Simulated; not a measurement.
# CaCoO3, r2SCAN: a self-consistent calculation at fixed positions

Program: an electronic-structure code (development build), plane waves with its own PAW datasets. The cell is a known structure type with other elements put in, at an estimated volume. It was generated, and needn't be a real material.

## Input

Lengths are in Å, energies in eV and positions fractional. Keys for the starting density, mixing and convergence are left out.

```yaml
crystal:
  lattice:
    - [3.86510527, 0.0, 0.0]
    - [0.0, 3.86510527, 0.0]
    - [0.0, 0.0, 3.86510527]
  atoms:
    - { symbol: Ca, position: [0.0, 0.0, 0.0] }
    - { symbol: Co, position: [0.5, 0.5, 0.5] }
    - { symbol: O, position: [0.0, 0.5, 0.5] }
    - { symbol: O, position: [0.5, 0.0, 0.5] }
    - { symbol: O, position: [0.5, 0.5, 0.0] }
kpoints:
  mp_grid: { grid: [5, 5, 5], shift: [0.5, 0.5, 0.5] }
magnetization:
  spin_polarized: false
scf:
  occupations: { method: fermi_dirac }
  lower_state_search: "off"
hamiltonian:
  pseudopotentials: { kind: paw }
  xc: r2scan
basis:
  ecutwfc: 500
```

## Result

- Free energy: -8659.8684 eV per cell, -1731.9737 eV per atom (its zero depends on the PAW datasets)
- Energy extrapolated to zero smearing: -8659.7695 eV per cell
- Valence electrons: 45
- k-points at the start of the run: 10
- Spin: not polarised

Electrons near each atom are the smooth valence density's integral over a sphere (radii in Å: Ca 1.40, Co 1.39, O 0.95). The spheres may overlap, only waves up to 11 Å⁻¹ are summed, and the values aren't ionic charges.

| Atom | Electrons |
|---|---|
| Ca 1 | 8.23 |
| Co 2 | 17.46 |
| O 3 | 5.63 |
| O 4 | 5.63 |
| O 5 | 5.63 |

Long-wave Fourier components of the smooth valence density, as the integral over the cell of the density times exp(-iG·r), in electrons:

| h k l | d, Å | Re | Im |
|---|---|---|---|
| 0 0 1 | 3.865 | -12.1 | 0.00 |
| 0 1 0 | 3.865 | -12.1 | 0.00 |
| 1 0 0 | 3.865 | -12.1 | 0.00 |
| 0 1 1 | 2.733 | 12.7 | 0.00 |
| 0 1 -1 | 2.733 | 12.7 | 0.00 |
| 1 0 1 | 2.733 | 12.7 | 0.00 |
| 1 0 -1 | 2.733 | 12.7 | 0.00 |
| 1 1 0 | 2.733 | 12.7 | 0.00 |
| 1 -1 0 | 2.733 | 12.7 | 0.00 |
| 1 1 1 | 2.232 | 4.13 | 0.00 |
| 1 1 -1 | 2.232 | 4.13 | 0.00 |
| 1 -1 1 | 2.232 | 4.13 | 0.00 |
| 1 -1 -1 | 2.232 | 4.13 | 0.00 |
| 0 0 2 | 1.933 | 21.1 | 0.00 |

This state isn't known to be the ground state. Spin polarisation was switched off, and a magnetic state may lie much lower.
